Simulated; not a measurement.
# BeCo, PBE: a self-consistent calculation at fixed positions

Program: an electronic-structure code (development build), plane waves with its own PAW datasets. The cell matches entry 9008806 of the Crystallography Open Database, at 0.993 times its volume per atom.

## Input

Lengths are in Å, energies in eV and positions fractional. Keys for the starting density, mixing and convergence are left out.

```yaml
crystal:
  lattice:
    - [2.60021, 0.0, 0.0]
    - [0.0, 2.60021, 0.0]
    - [0.0, 0.0, 2.60021]
  atoms:
    - { symbol: Be, position: [0.0, 0.0, 0.0] }
    - { symbol: Co, position: [0.5, 0.5, 0.5] }
kpoints:
  mp_grid: { grid: [7, 7, 7], shift: [0.0, 0.0, 0.0] }
magnetization:
  spin_polarized: false
scf:
  occupations: { method: fermi_dirac }
  lower_state_search: "off"
hamiltonian:
  pseudopotentials: { kind: paw }
  xc: pbe
basis:
  ecutwfc: 420
```

## Result

- Free energy: -5219.5456 eV per cell, -2609.7728 eV per atom (its zero depends on the PAW datasets)
- Energy extrapolated to zero smearing: -5219.5118 eV per cell
- Valence electrons: 19
- k-points at the start of the run: 20
- Spin: not polarised

Electrons near each atom are the smooth valence density's integral over a sphere (radii in Å: Be 1.31, Co 1.39). The spheres may overlap, only waves up to 11 Å⁻¹ are summed, and the values aren't ionic charges.

| Atom | Electrons |
|---|---|
| Be 1 | 2.62 |
| Co 2 | 17.17 |

Long-wave Fourier components of the smooth valence density, as its integral over the cell times exp(-iG·r), in electrons:

| h k l | d, Å | Re | Im |
|---|---|---|---|
| 0 0 1 | 2.600 | -11.2 | 0.00 |
| 0 1 0 | 2.600 | -11.2 | 0.00 |
| 1 0 0 | 2.600 | -11.2 | 0.00 |
| 0 1 1 | 1.839 | 8.81 | 0.00 |
| 0 1 -1 | 1.839 | 8.81 | 0.00 |
| 1 0 1 | 1.839 | 8.81 | 0.00 |
| 1 0 -1 | 1.839 | 8.81 | 0.00 |
| 1 1 0 | 1.839 | 8.81 | 0.00 |
| 1 -1 0 | 1.839 | 8.81 | 0.00 |
| 1 1 1 | 1.501 | -7.16 | 0.00 |
| 1 1 -1 | 1.501 | -7.16 | 0.00 |
| 1 -1 1 | 1.501 | -7.16 | 0.00 |
| 1 -1 -1 | 1.501 | -7.16 | 0.00 |
| 0 0 2 | 1.300 | 5.71 | 0.00 |

This state isn't known to be the ground state.
